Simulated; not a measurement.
# Sb2Na4Ag2, r2SCAN: a self-consistent calculation at fixed positions

Program: an electronic-structure code (development build), plane waves with its own PAW datasets. The cell is a crystal's, with a point defect. It was generated, and needn't be a real material.

## Input

Lengths are in Å, energies in eV and positions fractional. Keys for the starting density, mixing and convergence are left out.

```yaml
crystal:
  lattice:
    - [4.454539, 3.920858, 0.009366]
    - [4.474113, -3.943872, -0.035794]
    - [0.016419, -0.032988, -5.644868]
  atoms:
    - { symbol: Sb, position: [0.679629, 0.967017, 0.777333] }
    - { symbol: Na, position: [0.322479, 0.040016, 0.282289] }
    - { symbol: Na, position: [0.972954, 0.683865, 0.262786] }
    - { symbol: Na, position: [0.042374, 0.318606, 0.821816] }
    - { symbol: Ag, position: [0.493557, 0.514368, 0.9937] }
    - { symbol: Ag, position: [0.490382, 0.49328, 0.49403] }
    - { symbol: Na, position: [0.218128, 0.790654, 0.716086] }
    - { symbol: Sb, position: [0.80561, 0.269877, 0.247833] }
kpoints:
  mp_grid: { grid: [3, 3, 3], shift: [0.0, 0.5, 0.5] }
magnetization:
  spin_polarized: false
scf:
  occupations: { method: cold, width: 0.0484 }
  lower_state_search: "off"
hamiltonian:
  pseudopotentials: { kind: paw }
  xc: r2scan
basis:
  ecutwfc: 500
```

## Result

- Free energy: -34160.4806 eV per cell, -4270.0601 eV per atom (its zero depends on the PAW datasets)
- Energy extrapolated to zero smearing: -34160.4801 eV per cell
- Valence electrons: 104
- k-points at the start of the run: 14
- Spin: not polarised

Electrons near each atom are the smooth valence density's integral over a sphere (radii in Å: Sb 1.40, Na 1.40, Ag 1.40). The spheres may overlap, only waves up to 11 Å⁻¹ are summed, and the values aren't ionic charges.

| Atom | Electrons |
|---|---|
| Sb 1 | 12.98 |
| Na 2 | 8.24 |
| Na 3 | 8.30 |
| Na 4 | 8.31 |
| Ag 5 | 18.10 |
| Ag 6 | 18.12 |
| Na 7 | 8.47 |
| Sb 8 | 13.24 |

Long-wave Fourier components of the smooth valence density, as the integral over the cell of the density times exp(-iG·r), in electrons:

| h k l | d, Å | Re | Im |
|---|---|---|---|
| 0 1 0 | 5.916 | -19.7 | -3.42 |
| 1 0 0 | 5.887 | -21.2 | 6.07 |
| 0 0 1 | 5.644 | 1.90 | -0.96 |
| 1 1 0 | 4.464 | 28.1 | -0.87 |
| 0 1 1 | 4.110 | -10.4 | 4.66 |
| 1 0 -1 | 4.084 | -2.01 | 8.82 |
| 1 0 1 | 4.064 | 6.24 | -0.68 |
| 0 1 -1 | 4.059 | 8.20 | -9.31 |
| 1 -1 0 | 3.932 | 5.45 | 5.11 |
| 1 1 1 | 3.511 | -9.69 | -6.20 |
| 1 1 -1 | 3.492 | 3.45 | 1.10 |
| 1 -1 -1 | 3.244 | 23.8 | 5.45 |
| 1 -1 1 | 3.209 | -22.5 | 11.5 |
| 0 2 0 | 2.958 | 15.6 | 4.60 |

This state isn't known to be the ground state.
